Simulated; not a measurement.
# Zr4O4S4, PBE: a self-consistent calculation at fixed positions

Program: an electronic-structure code (development build), plane waves with its own PAW datasets. The cell is strained, with displaced atoms. It was generated, and needn't be a real material.

## Input

Lengths are in Å, energies in eV and positions fractional. Keys for the starting density, mixing and convergence are left out.

```yaml
crystal:
  lattice:
    - [5.726056, 0.007932, -0.025772]
    - [0.007932, 5.732654, -0.000194]
    - [-0.025772, -0.000194, 5.761873]
  atoms:
    - { symbol: Zr, position: [0.284499, 0.305187, 0.302828] }
    - { symbol: Zr, position: [0.176965, 0.705318, 0.809793] }
    - { symbol: Zr, position: [0.816078, 0.188587, 0.683015] }
    - { symbol: Zr, position: [0.695011, 0.807376, 0.198061] }
    - { symbol: O, position: [0.9204, 0.922077, 0.910117] }
    - { symbol: O, position: [0.577901, 0.056553, 0.43908] }
    - { symbol: O, position: [0.429785, 0.571744, 0.075842] }
    - { symbol: O, position: [0.071827, 0.435419, 0.562649] }
    - { symbol: S, position: [0.570594, 0.572571, 0.568134] }
    - { symbol: S, position: [0.931158, 0.418779, 0.065566] }
    - { symbol: S, position: [0.064398, 0.917834, 0.404346] }
    - { symbol: S, position: [0.436974, 0.078613, 0.924544] }
kpoints:
  mp_grid: { grid: [3, 3, 3], shift: [0.5, 0.0, 0.5] }
magnetization:
  spin_polarized: false
scf:
  occupations: { method: fermi_dirac }
  lower_state_search: "off"
hamiltonian:
  pseudopotentials: { kind: paw }
  xc: pbe
basis:
  ecutwfc: 420
```

## Result

- Free energy: -22632.3560 eV per cell, -1886.0297 eV per atom (its zero depends on the PAW datasets)
- Energy extrapolated to zero smearing: -22632.3560 eV per cell
- Valence electrons: 96
- k-points at the start of the run: 14
- Spin: not polarised

Electrons near each atom are the smooth valence density's integral over a sphere (radii in Å: Zr 1.40, O 0.95, S 1.32). The spheres may overlap, only waves up to 11 Å⁻¹ are summed, and the values aren't ionic charges.

| Atom | Electrons |
|---|---|
| Zr 1 | 10.03 |
| Zr 2 | 10.07 |
| Zr 3 | 10.12 |
| Zr 4 | 10.09 |
| O 5 | 5.77 |
| O 6 | 5.70 |
| O 7 | 5.68 |
| O 8 | 5.73 |
| S 9 | 5.45 |
| S 10 | 5.52 |
| S 11 | 5.53 |
| S 12 | 5.46 |

Long-wave Fourier components of the smooth valence density, as the integral over the cell of the density times exp(-iG·r), in electrons:

| h k l | d, Å | Re | Im |
|---|---|---|---|
| 0 0 1 | 5.762 | -0.77 | -0.45 |
| 0 1 0 | 5.733 | 0.93 | 1.05 |
| 1 0 0 | 5.726 | 2.61 | 0.68 |
| 1 0 -1 | 4.080 | 0.65 | -12.4 |
| 0 1 -1 | 4.064 | -0.23 | 10.3 |
| 0 1 1 | 4.064 | -0.40 | 12.4 |
| 1 1 0 | 4.057 | -1.29 | 12.1 |
| 1 -1 0 | 4.046 | 0.40 | 13.1 |
| 1 0 1 | 4.043 | -1.47 | 10.7 |
| 1 1 -1 | 3.327 | 5.08 | -18.4 |
| 1 -1 -1 | 3.321 | 1.90 | 16.8 |
| 1 1 1 | 3.307 | 2.37 | 18.9 |
| 1 -1 1 | 3.301 | 5.81 | -20.2 |
| 0 0 2 | 2.881 | -0.11 | 0.69 |

This state isn't known to be the ground state.
